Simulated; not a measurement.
# Br6Rb2Sn, r2SCAN: a self-consistent calculation at fixed positions

Program: an electronic-structure code (development build), plane waves with its own PAW datasets. The cell is a known structure type with other elements put in, at an estimated volume. It was generated, and needn't be a real material.

## Input

Lengths are in Å, energies in eV and positions fractional. Keys for the starting density, mixing and convergence are left out.

```yaml
crystal:
  lattice:
    - [0.0, 5.512232, 5.512232]
    - [5.512232, 0.0, 5.512232]
    - [5.512232, 5.512232, 0.0]
  atoms:
    - { symbol: Br, position: [0.75, 0.25, 0.25] }
    - { symbol: Br, position: [0.25, 0.75, 0.25] }
    - { symbol: Br, position: [0.25, 0.75, 0.75] }
    - { symbol: Br, position: [0.75, 0.25, 0.75] }
    - { symbol: Br, position: [0.25, 0.25, 0.75] }
    - { symbol: Br, position: [0.75, 0.75, 0.25] }
    - { symbol: Rb, position: [0.25, 0.25, 0.25] }
    - { symbol: Rb, position: [0.75, 0.75, 0.75] }
    - { symbol: Sn, position: [0.0, 0.0, 0.0] }
kpoints:
  mp_grid: { grid: [3, 3, 3], shift: [0.0, 0.0, 0.0] }
magnetization:
  spin_polarized: false
scf:
  occupations: { method: fermi_dirac }
  lower_state_search: "off"
hamiltonian:
  pseudopotentials: { kind: paw }
  xc: r2scan
basis:
  ecutwfc: 500
```

## Result

- Free energy: -29363.9139 eV per cell, -3262.6571 eV per atom (its zero depends on the PAW datasets)
- Energy extrapolated to zero smearing: -29363.9122 eV per cell
- Valence electrons: 74
- k-points at the start of the run: 4
- Spin: not polarised

Electrons near each atom are the smooth valence density's integral over a sphere (radii in Å: Br 1.40, Rb 1.40, Sn 1.40). The spheres may overlap, only waves up to 11 Å⁻¹ are summed, and the values aren't ionic charges.

| Atom | Electrons |
|---|---|
| Br 1 | 6.04 |
| Br 2 | 6.04 |
| Br 3 | 6.04 |
| Br 4 | 6.04 |
| Br 5 | 6.04 |
| Br 6 | 6.04 |
| Rb 7 | 7.43 |
| Rb 8 | 7.43 |
| Sn 9 | 11.90 |

Long-wave Fourier components of the smooth valence density, as its integral over the cell times exp(-iG·r), in electrons:

| h k l | d, Å | Re | Im |
|---|---|---|---|
| 0 0 1 | 6.365 | 11.9 | 0.00 |
| 0 1 0 | 6.365 | 11.9 | 0.00 |
| 1 0 0 | 6.365 | 11.9 | 0.00 |
| 1 1 1 | 6.365 | 11.9 | 0.00 |
| 0 1 1 | 5.512 | 8.63 | 0.00 |
| 1 0 1 | 5.512 | 8.63 | 0.00 |
| 1 1 0 | 5.512 | 8.63 | 0.00 |
| 0 1 -1 | 3.898 | 12.0 | 0.00 |
| 1 0 -1 | 3.898 | 12.0 | 0.00 |
| 1 1 2 | 3.898 | 12.0 | 0.00 |
| 1 2 1 | 3.898 | 12.0 | 0.00 |
| 1 -1 0 | 3.898 | 12.0 | 0.00 |
| 2 1 1 | 3.898 | 12.0 | 0.00 |
| 0 1 2 | 3.324 | 8.68 | 0.00 |

This state isn't known to be the ground state.
